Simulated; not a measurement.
# RbCd4As3, BLYP: a self-consistent calculation at fixed positions

Program: an electronic-structure code (development build), plane waves with its own PAW datasets. The cell is strained, with displaced atoms. It was generated, and needn't be a real material.

## Input

Lengths are in Å, energies in eV and positions fractional. Keys for the starting density, mixing and convergence are left out.

```yaml
crystal:
  lattice:
    - [4.345428, 0.014948, -0.035408]
    - [-2.159769, 3.789186, -0.00998]
    - [-2.265838, 1.17011, 12.145809]
  atoms:
    - { symbol: Rb, position: [0.499251, 0.495414, 0.501312] }
    - { symbol: Cd, position: [0.092525, 0.925641, 0.261599] }
    - { symbol: Cd, position: [0.923143, 0.091175, 0.742593] }
    - { symbol: Cd, position: [0.312869, 0.683106, 0.905442] }
    - { symbol: Cd, position: [0.688296, 0.297626, 0.092749] }
    - { symbol: As, position: [0.233491, 0.776559, 0.693197] }
    - { symbol: As, position: [0.757099, 0.223144, 0.3091] }
    - { symbol: As, position: [0.005758, 0.017933, 0.996798] }
kpoints:
  mp_grid: { grid: [5, 5, 2], shift: [0.0, 0.0, 0.0] }
magnetization:
  spin_polarized: false
scf:
  occupations: { method: fermi_dirac, width: 0.017 }
  lower_state_search: "off"
hamiltonian:
  pseudopotentials: { kind: paw }
  xc: blyp
basis:
  ecutwfc: 420
```

## Result

- Free energy: -50961.2528 eV per cell, -6370.1566 eV per atom (its zero depends on the PAW datasets)
- Energy extrapolated to zero smearing: -50961.2523 eV per cell
- Valence electrons: 134
- k-points at the start of the run: 26
- Spin: not polarised

Electrons near each atom are the smooth valence density's integral over a sphere (radii in Å: Rb 1.40, Cd 1.40, As 1.40). The spheres may overlap, only waves up to 11 Å⁻¹ are summed, and the values aren't ionic charges.

| Atom | Electrons |
|---|---|
| Rb 1 | 7.49 |
| Cd 2 | 18.87 |
| Cd 3 | 18.87 |
| Cd 4 | 18.82 |
| Cd 5 | 18.78 |
| As 6 | 14.25 |
| As 7 | 14.24 |
| As 8 | 14.17 |

Long-wave Fourier components of the smooth valence density, as its integral over the cell times exp(-iG·r), in electrons:

| h k l | d, Å | Re | Im |
|---|---|---|---|
| 0 0 1 | 12.135 | 25.7 | 0.66 |
| 0 0 2 | 6.068 | -21.4 | 1.80 |
| 0 0 3 | 4.045 | 27.1 | 0.07 |
| 0 1 0 | 3.781 | 25.8 | -3.51 |
| 1 0 0 | 3.754 | 22.6 | -1.64 |
| 1 -1 -1 | 3.743 | 27.6 | 1.76 |
| 1 0 -1 | 3.719 | -16.7 | -1.65 |
| 0 1 1 | 3.706 | -17.0 | -3.34 |
| 1 -1 0 | 3.678 | -12.7 | 1.59 |
| 0 1 -1 | 3.522 | 25.8 | -0.14 |
| 1 -1 -2 | 3.484 | 28.4 | -0.10 |
| 1 0 1 | 3.466 | 25.4 | 1.29 |
| 1 0 -2 | 3.386 | -36.1 | 0.69 |
| 0 1 2 | 3.346 | -37.5 | -0.98 |

This state isn't known to be the ground state.
